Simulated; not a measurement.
# K2ScF6Li, PBE: a self-consistent calculation at fixed positions

Program: an electronic-structure code (development build), plane waves with its own PAW datasets. The cell is a known structure type with other elements put in, at an estimated volume. It was generated, and needn't be a real material.

## Input

Lengths are in Å, energies in eV and positions fractional. Keys for the starting density, mixing and convergence are left out.

```yaml
crystal:
  lattice:
    - [0.0, 4.197321, 4.197321]
    - [4.197321, 0.0, 4.197321]
    - [4.197321, 4.197321, 0.0]
  atoms:
    - { symbol: K, position: [0.25, 0.25, 0.25], spin: 0.1 }
    - { symbol: K, position: [0.75, 0.75, 0.75], spin: 0.1 }
    - { symbol: Sc, position: [0.0, 0.0, 0.0], spin: 0.1 }
    - { symbol: F, position: [0.7658, 0.2342, 0.2342], spin: 0.1 }
    - { symbol: F, position: [0.2342, 0.7658, 0.2342], spin: 0.1 }
    - { symbol: F, position: [0.2342, 0.7658, 0.7658], spin: 0.1 }
    - { symbol: F, position: [0.7658, 0.2342, 0.7658], spin: 0.1 }
    - { symbol: F, position: [0.2342, 0.2342, 0.7658], spin: 0.1 }
    - { symbol: F, position: [0.7658, 0.7658, 0.2342], spin: 0.1 }
    - { symbol: Li, position: [0.5, 0.5, 0.5], spin: 0.1 }
kpoints:
  mp_grid: { grid: [4, 4, 4], shift: [0.0, 0.0, 0.0] }
magnetization:
  spin_polarized: true
scf:
  occupations: { method: fermi_dirac, width: 0.0451 }
hamiltonian:
  pseudopotentials: { kind: paw }
  xc: pbe
basis:
  ecutwfc: 420
total_charge: -1.0
```

## Result

- Free energy: -10273.4468 eV per cell, -1027.3447 eV per atom (its zero depends on the PAW datasets)
- Energy extrapolated to zero smearing: -10273.4190 eV per cell
- Valence electrons: 75
- k-points at the start of the run: 8
- Spin: collinear
- Total spin moment of the cell: about 0.4 μB

Electrons near each atom are the smooth valence density's integral over a sphere (radii in Å: K 1.40, Sc 1.40, F 0.96, Li 1.40). The spheres may overlap, only waves up to 11 Å⁻¹ are summed, and the values aren't ionic charges. The spin moments are the program's own, from other spheres that don't overlap.

| Atom | Electrons | Spin moment, μB |
|---|---|---|
| K 1 | 7.86 | 0.01 |
| K 2 | 7.86 | 0.01 |
| Sc 3 | 10.81 | 0.23 |
| F 4 | 6.75 | 0.00 |
| F 5 | 6.75 | 0.00 |
| F 6 | 6.75 | 0.00 |
| F 7 | 6.75 | 0.00 |
| F 8 | 6.75 | 0.00 |
| F 9 | 6.75 | 0.00 |
| Li 10 | 2.69 | 0.00 |

Long-wave Fourier components of the smooth valence density, as its integral over the cell times exp(-iG·r), in electrons:

| h k l | d, Å | Re | Im |
|---|---|---|---|
| 0 0 1 | 4.847 | 10.1 | 0.00 |
| 0 1 0 | 4.847 | 10.1 | 0.00 |
| 1 0 0 | 4.847 | 10.1 | 0.00 |
| 1 1 1 | 4.847 | 10.1 | 0.00 |
| 0 1 1 | 4.197 | 10.1 | 0.00 |
| 1 0 1 | 4.197 | 10.1 | 0.00 |
| 1 1 0 | 4.197 | 10.1 | 0.00 |
| 0 1 -1 | 2.968 | 7.53 | 0.00 |
| 1 0 -1 | 2.968 | 7.53 | 0.00 |
| 1 1 2 | 2.968 | 7.53 | 0.00 |
| 1 -1 0 | 2.968 | 7.53 | 0.00 |
| 1 2 1 | 2.968 | 7.53 | 0.00 |
| 2 1 1 | 2.968 | 7.53 | 0.00 |
| 0 1 2 | 2.531 | 2.87 | 0.00 |

This state isn't known to be the ground state.
